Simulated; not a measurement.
# PbPd3B, PBE: a self-consistent calculation at fixed positions

Program: an electronic-structure code (development build), plane waves with its own PAW datasets. The cell is a known structure type with other elements put in, at an estimated volume. It was generated, and needn't be a real material.

## Input

Lengths are in Å, energies in eV and positions fractional. Keys for the starting density, mixing and convergence are left out.

```yaml
crystal:
  lattice:
    - [4.268042, 0.0, 0.0]
    - [0.0, 4.268042, 0.0]
    - [0.0, 0.0, 4.268042]
  atoms:
    - { symbol: Pb, position: [0.0, 0.0, 0.0] }
    - { symbol: Pd, position: [0.0, 0.5, 0.5] }
    - { symbol: Pd, position: [0.5, 0.0, 0.5] }
    - { symbol: Pd, position: [0.5, 0.5, 0.0] }
    - { symbol: B, position: [0.5, 0.5, 0.5] }
kpoints:
  mp_grid: { grid: [4, 4, 4], shift: [0.5, 0.5, 0.5] }
magnetization:
  spin_polarized: false
scf:
  occupations: { method: fermi_dirac }
  lower_state_search: "off"
hamiltonian:
  pseudopotentials: { kind: paw }
  xc: pbe
basis:
  ecutwfc: 420
```

## Result

- Free energy: -32981.6903 eV per cell, -6596.3381 eV per atom (its zero depends on the PAW datasets)
- Energy extrapolated to zero smearing: -32981.6486 eV per cell
- Valence electrons: 71
- k-points at the start of the run: 4
- Spin: not polarised

Electrons near each atom are the smooth valence density's integral over a sphere (radii in Å: Pb 1.40, Pd 1.40, B 1.15). The spheres may overlap, only waves up to 11 Å⁻¹ are summed, and the values aren't ionic charges.

| Atom | Electrons |
|---|---|
| Pb 1 | 12.04 |
| Pd 2 | 17.45 |
| Pd 3 | 17.45 |
| Pd 4 | 17.45 |
| B 5 | 3.13 |

Long-wave Fourier components of the smooth valence density, as its integral over the cell times exp(-iG·r), in electrons:

| h k l | d, Å | Re | Im |
|---|---|---|---|
| 0 0 1 | 4.268 | -6.40 | 0.00 |
| 0 1 0 | 4.268 | -6.40 | 0.00 |
| 1 0 0 | 4.268 | -6.40 | 0.00 |
| 0 1 1 | 3.018 | -2.88 | 0.00 |
| 0 1 -1 | 3.018 | -2.88 | 0.00 |
| 1 0 1 | 3.018 | -2.88 | 0.00 |
| 1 0 -1 | 3.018 | -2.88 | 0.00 |
| 1 1 0 | 3.018 | -2.88 | 0.00 |
| 1 -1 0 | 3.018 | -2.88 | 0.00 |
| 1 1 1 | 2.464 | 34.0 | 0.00 |
| 1 1 -1 | 2.464 | 34.0 | 0.00 |
| 1 -1 1 | 2.464 | 34.0 | 0.00 |
| 1 -1 -1 | 2.464 | 34.0 | 0.00 |
| 0 0 2 | 2.134 | 29.7 | 0.00 |

This state isn't known to be the ground state.
